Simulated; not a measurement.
# PdHf2, PBEsol with spin-orbit coupling: a self-consistent calculation at fixed positions

Program: an electronic-structure code (development build), plane waves with its own PAW datasets. The cell is strained, with displaced atoms. It was generated, and needn't be a real material.

## Input

Lengths are in Å, energies in eV and positions fractional. Keys for the starting density, mixing and convergence are left out.

```yaml
crystal:
  lattice:
    - [0.035631, 3.191679, 0.023029]
    - [3.16469, 0.035631, 0.049821]
    - [1.515406, 1.574479, -5.375697]
  atoms:
    - { symbol: Pd, position: [0.99376, 0.022028, 0.997395], spin: 1, spin_axis: [0.26115, 0.27133, -0.92638] }
    - { symbol: Hf, position: [0.31093, 0.308822, 0.352068] }
    - { symbol: Hf, position: [0.659165, 0.638077, 0.666711] }
kpoints:
  mp_grid: { grid: [6, 6, 4], shift: [0.5, 0.5, 0.5] }
magnetization:
  noncollinear: true
  spin_orbit: true
scf:
  occupations: { method: fermi_dirac }
hamiltonian:
  pseudopotentials: { kind: paw_fr }
  xc: pbesol
basis:
  ecutwfc: 420
```

## Result

- Free energy: -38142.1975 eV per cell, -12714.0658 eV per atom (its zero depends on the PAW datasets)
- Energy extrapolated to zero smearing: -38142.1629 eV per cell
- Valence electrons: 70
- k-points at the start of the run: 144
- Spin: spinor wavefunctions, with every site's spin moment under 0.01 μB

Electrons near each atom are the smooth valence density's integral over a sphere (radii in Å: Pd 1.40, Hf 1.40). The spheres may overlap, only waves up to 11 Å⁻¹ are summed, and the values aren't ionic charges.

| Atom | Electrons |
|---|---|
| Pd 1 | 17.37 |
| Hf 2 | 24.24 |
| Hf 3 | 24.28 |

Long-wave Fourier components of the smooth valence density, as its integral over the cell times exp(-iG·r), in electrons:

| h k l | d, Å | Re | Im |
|---|---|---|---|
| 0 0 1 | 5.410 | -9.28 | 1.73 |
| 1 0 0 | 3.072 | -4.26 | -1.05 |
| 0 1 0 | 3.062 | -6.03 | -4.63 |
| 1 0 1 | 3.049 | -5.40 | 0.05 |
| 0 1 1 | 3.011 | -3.53 | -3.08 |
| 0 0 2 | 2.705 | -1.94 | 1.85 |
| 0 1 -1 | 2.416 | 37.9 | 5.12 |
| 1 0 -1 | 2.406 | 38.2 | 4.65 |
| 1 0 2 | 2.373 | 38.1 | -0.03 |
| 0 1 2 | 2.342 | 37.4 | 0.42 |
| 1 1 1 | 2.272 | 35.9 | 4.83 |
| 1 -1 0 | 2.222 | 35.3 | -0.47 |
| 1 1 0 | 2.119 | -5.22 | -4.30 |
| 1 1 2 | 2.071 | -6.44 | -2.54 |

This state isn't known to be the ground state.
